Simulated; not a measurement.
# Pd2Te4, PBE: a self-consistent calculation at fixed positions

Program: an electronic-structure code (development build), plane waves with its own PAW datasets. The cell is a known structure type with other elements put in, at an estimated volume. It was generated, and needn't be a real material.

## Input

Lengths are in Å, energies in eV and positions fractional. Keys for the starting density, mixing and convergence are left out.

```yaml
crystal:
  lattice:
    - [6.417462, 0.0, 0.0]
    - [0.0, 6.417462, 0.0]
    - [0.0, 0.0, 4.346012]
  atoms:
    - { symbol: Pd, position: [0.0, 0.0, 0.0] }
    - { symbol: Pd, position: [0.5, 0.5, 0.5] }
    - { symbol: Te, position: [0.306, 0.306, 0.0] }
    - { symbol: Te, position: [0.194, 0.806, 0.5] }
    - { symbol: Te, position: [0.694, 0.694, 0.0] }
    - { symbol: Te, position: [0.806, 0.194, 0.5] }
kpoints:
  mp_grid: { grid: [3, 3, 4], shift: [0.5, 0.5, 0.0] }
magnetization:
  spin_polarized: false
scf:
  occupations: { method: gaussian, width: 0.0238 }
  lower_state_search: "off"
hamiltonian:
  pseudopotentials: { kind: paw }
  xc: pbe
basis:
  ecutwfc: 420
```

## Result

- Free energy: -41865.8770 eV per cell, -6977.6462 eV per atom (its zero depends on the PAW datasets)
- Energy extrapolated to zero smearing: -41865.8763 eV per cell
- Valence electrons: 100
- k-points at the start of the run: 9
- Spin: not polarised

Electrons near each atom are the smooth valence density's integral over a sphere (radii in Å: Pd 1.40, Te 1.40). The spheres may overlap, only waves up to 11 Å⁻¹ are summed, and the values aren't ionic charges.

| Atom | Electrons |
|---|---|
| Pd 1 | 17.23 |
| Pd 2 | 17.23 |
| Te 3 | 13.95 |
| Te 4 | 13.95 |
| Te 5 | 13.95 |
| Te 6 | 13.95 |

Long-wave Fourier components of the smooth valence density, as the integral over the cell of the density times exp(-iG·r), in electrons:

| h k l | d, Å | Re | Im |
|---|---|---|---|
| 1 1 0 | 4.538 | 35.0 | 0.00 |
| 1 -1 0 | 4.538 | 35.0 | 0.00 |
| 0 1 1 | 3.599 | 11.5 | 0.00 |
| 0 1 -1 | 3.599 | 11.5 | 0.00 |
| 1 0 1 | 3.599 | 11.5 | 0.00 |
| 1 0 -1 | 3.599 | 11.5 | 0.00 |
| 0 2 0 | 3.209 | -5.55 | 0.00 |
| 2 0 0 | 3.209 | -5.55 | 0.00 |
| 1 1 1 | 3.139 | -34.1 | 0.00 |
| 1 1 -1 | 3.139 | -34.1 | 0.00 |
| 1 -1 1 | 3.139 | 34.1 | 0.00 |
| 1 -1 -1 | 3.139 | 34.1 | 0.00 |
| 1 2 0 | 2.870 | 21.8 | 0.00 |
| 1 -2 0 | 2.870 | -21.8 | 0.00 |

This state isn't known to be the ground state.
